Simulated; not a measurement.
# Ir4Pd4Pb2, a composed functional: a self-consistent calculation at fixed positions

Program: an electronic-structure code (development build), plane waves with its own PAW datasets. The cell is a known structure type with other elements put in, then strained and with its atoms displaced. It was generated, and needn't be a real material.

## Input

Lengths are in Å, energies in eV and positions fractional. Keys for the starting density, mixing and convergence are left out.

```yaml
crystal:
  lattice:
    - [7.103018, 0.006941, -0.024772]
    - [0.006941, 7.19084, -0.092088]
    - [-0.01179, -0.043826, 3.509972]
  atoms:
    - { symbol: Ir, position: [0.172183, 0.682181, 0.499949] }
    - { symbol: Ir, position: [0.325318, 0.179535, 0.5008] }
    - { symbol: Ir, position: [0.829615, 0.322144, 0.511923] }
    - { symbol: Ir, position: [0.664198, 0.830928, 0.524781] }
    - { symbol: Pd, position: [0.626809, 0.127389, 0.014766] }
    - { symbol: Pd, position: [0.88553, 0.615333, 0.999836] }
    - { symbol: Pd, position: [0.364072, 0.875966, 0.005263] }
    - { symbol: Pd, position: [0.133781, 0.367465, 0.000236] }
    - { symbol: Pb, position: [0.001488, 0.002523, 0.992884] }
    - { symbol: Pb, position: [0.508435, 0.501896, 0.990993] }
kpoints:
  mp_grid: { grid: [3, 3, 5], shift: [0.0, 0.0, 0.0] }
magnetization:
  spin_polarized: false
scf:
  occupations: { method: fermi_dirac }
  lower_state_search: "off"
hamiltonian:
  pseudopotentials: { kind: paw }
  xc: { exchange: b88, correlation: none }
basis:
  ecutwfc: 420
```

## Result

- Free energy: -98697.2110 eV per cell, -9869.7211 eV per atom (its zero depends on the PAW datasets)
- Energy extrapolated to zero smearing: -98696.9533 eV per cell
- Valence electrons: 168
- k-points at the start of the run: 23
- Spin: not polarised

Electrons near each atom are the smooth valence density's integral over a sphere (radii in Å: Ir 1.40, Pd 1.40, Pb 1.40). The spheres may overlap, only waves up to 11 Å⁻¹ are summed, and the values aren't ionic charges.

| Atom | Electrons |
|---|---|
| Ir 1 | 15.80 |
| Ir 2 | 15.82 |
| Ir 3 | 15.80 |
| Ir 4 | 15.74 |
| Pd 5 | 17.45 |
| Pd 6 | 17.43 |
| Pd 7 | 17.48 |
| Pd 8 | 17.50 |
| Pb 9 | 12.09 |
| Pb 10 | 12.07 |

Long-wave Fourier components of the smooth valence density, as its integral over the cell times exp(-iG·r), in electrons:

| h k l | d, Å | Re | Im |
|---|---|---|---|
| 0 1 0 | 7.189 | 0.75 | -1.85 |
| 1 0 0 | 7.103 | 0.76 | -2.10 |
| 1 1 0 | 5.057 | -18.8 | -1.07 |
| 1 -1 0 | 5.048 | -21.5 | -0.74 |
| 0 2 0 | 3.595 | -10.6 | 0.85 |
| 2 0 0 | 3.551 | -9.27 | -1.90 |
| 0 0 1 | 3.509 | 23.6 | 1.93 |
| 1 2 0 | 3.210 | 5.67 | 2.23 |
| 1 -2 0 | 3.205 | -5.63 | 4.63 |
| 2 1 0 | 3.186 | -4.17 | 0.78 |
| 0 1 -1 | 3.185 | 0.39 | -0.15 |
| 2 -1 0 | 3.182 | 0.62 | -3.28 |
| 1 0 -1 | 3.155 | 2.57 | -1.14 |
| 1 0 1 | 3.138 | -0.61 | -0.21 |

This state isn't known to be the ground state.
